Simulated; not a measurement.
# O6KClAs4, PBE: a self-consistent calculation at fixed positions

Program: an electronic-structure code (development build), plane waves with its own PAW datasets. The cell is strained, with displaced atoms. It was generated, and needn't be a real material.

## Input

Lengths are in Å, energies in eV and positions fractional. Keys for the starting density, mixing and convergence are left out.

```yaml
crystal:
  lattice:
    - [5.146805, -0.000946, -0.003671]
    - [-2.574221, 4.426709, -0.02247]
    - [-0.006207, -0.047452, 8.703094]
  atoms:
    - { symbol: O, position: [0.505762, 0.992752, 0.320629] }
    - { symbol: O, position: [0.515843, 0.504982, 0.315902] }
    - { symbol: O, position: [0.00136, 0.495693, 0.327194] }
    - { symbol: O, position: [0.014502, 0.499409, 0.677217] }
    - { symbol: O, position: [0.450658, 0.493532, 0.682515] }
    - { symbol: O, position: [0.507441, 0.979565, 0.675874] }
    - { symbol: K, position: [0.013086, 0.993721, 0.504188] }
    - { symbol: Cl, position: [0.013785, 0.010077, 0.004805] }
    - { symbol: As, position: [0.343011, 0.687704, 0.212158] }
    - { symbol: As, position: [0.667195, 0.326153, 0.195749] }
    - { symbol: As, position: [0.312775, 0.677945, 0.802522] }
    - { symbol: As, position: [0.6811, 0.334714, 0.786788] }
kpoints:
  mp_grid: { grid: [4, 4, 2], shift: [0.0, 0.0, 0.5] }
magnetization:
  spin_polarized: false
scf:
  occupations: { method: fermi_dirac }
  lower_state_search: "off"
hamiltonian:
  pseudopotentials: { kind: paw }
  xc: pbe
basis:
  ecutwfc: 420
```

## Result

- Free energy: -25445.8088 eV per cell, -2120.4841 eV per atom (its zero depends on the PAW datasets)
- Energy extrapolated to zero smearing: -25445.8088 eV per cell
- Valence electrons: 112
- k-points at the start of the run: 16
- Spin: not polarised

Electrons near each atom are the smooth valence density's integral over a sphere (radii in Å: O 0.95, K 1.40, Cl 1.28, As 1.40). The spheres may overlap, only waves up to 11 Å⁻¹ are summed, and the values aren't ionic charges.

| Atom | Electrons |
|---|---|
| O 1 | 5.91 |
| O 2 | 5.78 |
| O 3 | 5.73 |
| O 4 | 5.87 |
| O 5 | 5.73 |
| O 6 | 5.80 |
| K 7 | 7.81 |
| Cl 8 | 6.15 |
| As 9 | 15.56 |
| As 10 | 14.83 |
| As 11 | 15.57 |
| As 12 | 14.81 |

Long-wave Fourier components of the smooth valence density, as its integral over the cell times exp(-iG·r), in electrons:

| h k l | d, Å | Re | Im |
|---|---|---|---|
| 0 0 1 | 8.703 | -1.04 | 0.07 |
| 1 -1 0 | 4.450 | -26.9 | 1.20 |
| 1 0 0 | 4.449 | -20.8 | -2.02 |
| 0 1 0 | 4.426 | -20.3 | 1.56 |
| 0 0 2 | 4.351 | -47.4 | -1.02 |
| 1 0 -1 | 3.972 | -5.70 | -2.38 |
| 1 -1 1 | 3.969 | -5.13 | -2.51 |
| 0 1 -1 | 3.963 | -3.37 | 0.61 |
| 1 -1 -1 | 3.955 | -3.09 | 0.49 |
| 1 0 1 | 3.950 | -1.37 | 3.50 |
| 0 1 1 | 3.928 | -2.49 | -1.90 |
| 1 0 -2 | 3.121 | 29.2 | -1.45 |
| 0 1 -2 | 3.120 | 32.7 | -0.09 |
| 1 -1 2 | 3.118 | 32.7 | -2.97 |

This state isn't known to be the ground state.
